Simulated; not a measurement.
# MnNi, PBEsol: a self-consistent calculation at fixed positions

Program: an electronic-structure code (development build), plane waves with its own PAW datasets. The cell is a known structure type with other elements put in, at an estimated volume, with no exact symmetry. It was generated, and needn't be a real material.

## Input

Lengths are in Å, energies in eV and positions fractional. Keys for the starting density, mixing and convergence are left out.

```yaml
crystal:
  lattice:
    - [2.66319682, -0.01288967, -0.00203721]
    - [-0.05708901, 2.61646591, -0.08350438]
    - [0.12000383, 0.073609, 3.66010188]
  atoms:
    - { symbol: Mn, position: [0.022935805, 0.961128948, 0.006219818], spin: 3.53, spin_axis: [-0.46698, 0.2817, 0.8382] }
    - { symbol: Ni, position: [0.49255445, 0.482858045, 0.499856895], spin: 1.57, spin_axis: [-0.7808, -0.3618, 0.50936] }
kpoints:
  mp_grid: { grid: [7, 7, 5], shift: [0.5, 0.5, 0.0] }
magnetization:
  noncollinear: true
  spin_orbit: false
scf:
  occupations: { method: fermi_dirac, width: 0.0586 }
hamiltonian:
  pseudopotentials: { kind: paw }
  xc: pbesol
basis:
  ecutwfc: 420
```

## Result

The moments were held by a constraint that the input above leaves out: spin_locking {"lock_directions": true}.

- Free energy: -9673.3162 eV per cell, -4836.6581 eV per atom (its zero depends on the PAW datasets)
- Energy extrapolated to zero smearing: -9673.3021 eV per cell
- Valence electrons: 33
- k-points at the start of the run: 123
- Spin: spinor wavefunctions
- Total spin moment of the cell: about (-2.0, 0.8, 3.2) μB

Electrons near each atom are the smooth valence density's integral over a sphere (radii in Å: Mn 1.40, Ni 1.38). The spheres may overlap, only waves up to 11 Å⁻¹ are summed, and the values aren't ionic charges. The spin moments are the program's own, under a smooth weight round each atom that overlaps its neighbours', so an atom can show some of a neighbour's spin and they needn't add up to the total.

| Atom | Electrons | Spin moment (x, y, z), μB |
|---|---|---|
| Mn 1 | 14.51 | -1.49, 0.91, 2.68 |
| Ni 2 | 17.76 | -0.43, -0.17, 0.32 |

Long-wave Fourier components of the smooth valence density, as the integral over the cell of the density times exp(-iG·r), in electrons:

| h k l | d, Å | Re | Im |
|---|---|---|---|
| 0 0 1 | 3.661 | -3.26 | -0.47 |
| 1 0 0 | 2.661 | -3.28 | -1.98 |
| 0 1 0 | 2.617 | -3.40 | 0.93 |
| 1 0 1 | 2.186 | 19.2 | -0.95 |
| 0 1 -1 | 2.141 | 18.6 | 3.40 |
| 1 0 -1 | 2.121 | 18.8 | -0.33 |
| 0 1 1 | 2.117 | 18.6 | 2.79 |
| 1 -1 0 | 1.891 | 16.5 | -3.27 |
| 1 1 0 | 1.842 | 16.4 | 2.18 |
| 0 0 2 | 1.830 | 16.4 | -0.51 |
| 1 -1 1 | 1.702 | -3.28 | -2.05 |
| 1 -1 -1 | 1.659 | -3.05 | -1.53 |
| 1 1 1 | 1.655 | -2.60 | -0.98 |
| 1 1 -1 | 1.637 | -2.64 | -0.50 |
